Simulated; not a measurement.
# Tl4V2O7, PBE: a self-consistent calculation at fixed positions

Program: an electronic-structure code (development build), plane waves with its own PAW datasets. The cell is a slab in vacuum. It was generated, and needn't be a real material.

## Input

Lengths are in Å, energies in eV and positions fractional. Keys for the starting density, mixing and convergence are left out.

```yaml
crystal:
  lattice:
    - [6.137646, 0.0, 0.0]
    - [2.836718, -9.298382, 0.0]
    - [0.0, 0.0, 20.27813024]
  atoms:
    - { symbol: Tl, position: [0.234923, 0.503707, 0.44824599] }
    - { symbol: Tl, position: [0.393142, 0.17878, 0.55117706] }
    - { symbol: Tl, position: [0.04832, 0.843935, 0.55465744] }
    - { symbol: Tl, position: [0.5759, 0.842968, 0.4487051] }
    - { symbol: V, position: [0.890148, 0.178664, 0.45484821], spin: 2.0 }
    - { symbol: V, position: [0.731736, 0.493111, 0.54822263], spin: 2.0 }
    - { symbol: O, position: [0.801501, 0.337892, 0.50193526] }
    - { symbol: O, position: [0.458488, 0.590987, 0.53335273] }
    - { symbol: O, position: [0.931061, 0.580479, 0.52837215] }
    - { symbol: O, position: [0.116021, 0.758579, 0.4191708] }
    - { symbol: O, position: [0.186049, 0.078498, 0.47393708] }
    - { symbol: O, position: [0.514311, 0.923192, 0.5808292] }
    - { symbol: O, position: [0.705222, 0.082111, 0.47263662] }
kpoints:
  mp_grid: { grid: [3, 2, 1], shift: [0.5, 0.5, 0.0] }
magnetization:
  spin_polarized: true
scf:
  occupations: { method: fermi_dirac, width: 0.1306 }
hamiltonian:
  pseudopotentials: { kind: paw }
  xc: pbe
efield:
  axis: 3
  dipole_correction: true
basis:
  ecutwfc: 420
```

## Result

- Free energy: -55568.0164 eV per cell, -4274.4628 eV per atom (its zero depends on the PAW datasets)
- Energy extrapolated to zero smearing: -55567.8288 eV per cell
- Valence electrons: 120
- k-points at the start of the run: 3
- Spin: collinear
- Total spin moment of the cell: about 0.0 μB

Electrons near each atom are the smooth valence density's integral over a sphere (radii in Å: Tl 1.40, V 1.40, O 0.95). The spheres may overlap, only waves up to 11 Å⁻¹ are summed, and the values aren't ionic charges. The spin moments are the program's own, from other spheres that don't overlap.

| Atom | Electrons | Spin moment, μB |
|---|---|---|
| Tl 1 | 11.17 | -0.02 |
| Tl 2 | 11.18 | -0.02 |
| Tl 3 | 11.07 | -0.02 |
| Tl 4 | 11.08 | -0.02 |
| V 5 | 13.43 | 0.60 |
| V 6 | 13.91 | 0.48 |
| O 7 | 5.80 | -0.04 |
| O 8 | 5.63 | -0.04 |
| O 9 | 5.62 | -0.04 |
| O 10 | 5.30 | -0.79 |
| O 11 | 5.55 | -0.06 |
| O 12 | 5.31 | -0.79 |
| O 13 | 5.63 | -0.05 |

Long-wave Fourier components of the smooth valence density, as the integral over the cell of the density times exp(-iG·r), in electrons:

| h k l | d, Å | Re | Im |
|---|---|---|---|
| 0 0 1 | 20.278 | -113 | 0.82 |
| 0 0 2 | 10.139 | 93.0 | -1.45 |
| 0 1 0 | 9.298 | 2.42 | 2.18 |
| 0 1 1 | 8.452 | -1.72 | -1.58 |
| 0 1 -1 | 8.452 | -1.59 | -0.12 |
| 0 1 2 | 6.853 | 0.27 | -0.42 |
| 0 1 -2 | 6.853 | -0.98 | -4.92 |
| 0 0 3 | 6.759 | -65.3 | 1.73 |
| 1 0 0 | 5.870 | 1.19 | 5.43 |
| 1 1 0 | 5.784 | 3.21 | -2.57 |
| 1 0 1 | 5.639 | -3.64 | -10.5 |
| 1 0 -1 | 5.639 | 0.77 | -1.44 |
| 1 1 1 | 5.562 | -0.02 | -0.81 |
| 1 1 -1 | 5.562 | -6.82 | 7.01 |

This state isn't known to be the ground state.
